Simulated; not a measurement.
# RbPbCl3, PBEsol: a self-consistent calculation at fixed positions

Program: an electronic-structure code (development build), plane waves with its own PAW datasets. The cell is a known structure type with other elements put in, then strained and with its atoms displaced. It was generated, and needn't be a real material.

## Input

Lengths are in Å, energies in eV and positions fractional. Keys for the starting density, mixing and convergence are left out.

```yaml
crystal:
  lattice:
    - [5.419873, -0.004078, -0.022203]
    - [-0.004078, 5.486411, 0.00069]
    - [-0.022203, 0.00069, 5.479115]
  atoms:
    - { symbol: Rb, position: [0.999334, 0.989705, 0.993262] }
    - { symbol: Pb, position: [0.498535, 0.4947, 0.498784] }
    - { symbol: Cl, position: [0.508515, 0.514378, 0.005564] }
    - { symbol: Cl, position: [0.010338, 0.508077, 0.509954] }
    - { symbol: Cl, position: [0.514898, 0.988032, 0.496253] }
kpoints:
  mp_grid: { grid: [4, 4, 4], shift: [0.5, 0.5, 0.0] }
magnetization:
  spin_polarized: false
scf:
  occupations: { method: fermi_dirac, width: 0.0242 }
  lower_state_search: "off"
hamiltonian:
  pseudopotentials: { kind: paw }
  xc: pbesol
basis:
  ecutwfc: 420
```

## Result

- Free energy: -18161.4145 eV per cell, -3632.2829 eV per atom (its zero depends on the PAW datasets)
- Energy extrapolated to zero smearing: -18161.4145 eV per cell
- Valence electrons: 44
- k-points at the start of the run: 32
- Spin: not polarised

Electrons near each atom are the smooth valence density's integral over a sphere (radii in Å: Rb 1.40, Pb 1.40, Cl 1.28). The spheres may overlap, only waves up to 11 Å⁻¹ are summed, and the values aren't ionic charges.

| Atom | Electrons |
|---|---|
| Rb 1 | 7.41 |
| Pb 2 | 11.95 |
| Cl 3 | 6.21 |
| Cl 4 | 6.22 |
| Cl 5 | 6.20 |

Long-wave Fourier components of the smooth valence density, as its integral over the cell times exp(-iG·r), in electrons:

| h k l | d, Å | Re | Im |
|---|---|---|---|
| 0 1 0 | 5.486 | -10.2 | 1.33 |
| 0 0 1 | 5.479 | -10.2 | 0.23 |
| 1 0 0 | 5.420 | -10.1 | 0.41 |
| 0 1 1 | 3.877 | 9.90 | 0.56 |
| 0 1 -1 | 3.876 | 9.92 | 0.45 |
| 1 0 -1 | 3.869 | 9.86 | -0.64 |
| 1 -1 0 | 3.859 | 9.93 | 0.47 |
| 1 1 0 | 3.853 | 9.84 | 0.73 |
| 1 0 1 | 3.837 | 9.88 | 1.08 |
| 1 -1 -1 | 3.164 | 7.85 | -0.47 |
| 1 1 -1 | 3.160 | 7.91 | -0.93 |
| 1 -1 1 | 3.146 | 7.83 | -0.77 |
| 1 1 1 | 3.143 | 7.73 | -1.22 |
| 0 2 0 | 2.743 | 19.5 | 0.56 |

This state isn't known to be the ground state.
